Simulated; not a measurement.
# SiAuSc, PBE: a self-consistent calculation at fixed positions

Program: an electronic-structure code (development build), plane waves with its own PAW datasets. The cell is a known structure type with other elements put in, then strained and with its atoms displaced. It was generated, and needn't be a real material.

## Input

Lengths are in Å, energies in eV and positions fractional. Keys for the starting density, mixing and convergence are left out.

```yaml
crystal:
  lattice:
    - [-0.007698, 2.986565, 2.997531]
    - [2.958141, 0.041627, 2.948206]
    - [3.065391, 3.044489, -0.065622]
  atoms:
    - { symbol: Si, position: [0.039318, 0.0156, 0.885028] }
    - { symbol: Au, position: [0.719225, 0.770568, 0.800201] }
    - { symbol: Sc, position: [0.463799, 0.55239, 0.515526] }
kpoints:
  mp_grid: { grid: [5, 5, 5], shift: [0.0, 0.5, 0.0] }
magnetization:
  spin_polarized: false
scf:
  occupations: { method: gaussian, width: 0.0128 }
  lower_state_search: "off"
hamiltonian:
  pseudopotentials: { kind: paw }
  xc: pbe
basis:
  ecutwfc: 420
```

## Result

- Free energy: -15921.6969 eV per cell, -5307.2323 eV per atom (its zero depends on the PAW datasets)
- Energy extrapolated to zero smearing: -15921.6969 eV per cell
- Valence electrons: 34
- k-points at the start of the run: 63
- Spin: not polarised

Electrons near each atom are the smooth valence density's integral over a sphere (radii in Å: Si 1.40, Au 1.40, Sc 1.40). The spheres may overlap, only waves up to 11 Å⁻¹ are summed, and the values aren't ionic charges.

| Atom | Electrons |
|---|---|
| Si 1 | 3.72 |
| Au 2 | 18.38 |
| Sc 3 | 9.92 |

Long-wave Fourier components of the smooth valence density, as the integral over the cell of the density times exp(-iG·r), in electrons:

| h k l | d, Å | Re | Im |
|---|---|---|---|
| 0 0 1 | 3.559 | -1.85 | 14.5 |
| 1 0 0 | 3.469 | -7.92 | 10.9 |
| 1 1 1 | 3.457 | -8.77 | -10.7 |
| 0 1 0 | 3.394 | -3.48 | 14.9 |
| 0 1 1 | 3.013 | -3.93 | 3.05 |
| 1 1 0 | 3.004 | -4.32 | -1.74 |
| 1 0 1 | 2.994 | -4.33 | 2.73 |
| 1 0 -1 | 2.169 | 11.2 | 5.17 |
| 1 1 2 | 2.159 | 10.9 | -5.42 |
| 0 1 -1 | 2.125 | 12.0 | 0.28 |
| 2 1 1 | 2.116 | 12.1 | -0.31 |
| 1 -1 0 | 2.089 | 10.8 | 4.64 |
| 1 2 1 | 2.088 | 10.7 | -4.94 |
| 0 1 2 | 1.852 | -7.42 | -2.57 |

This state isn't known to be the ground state.
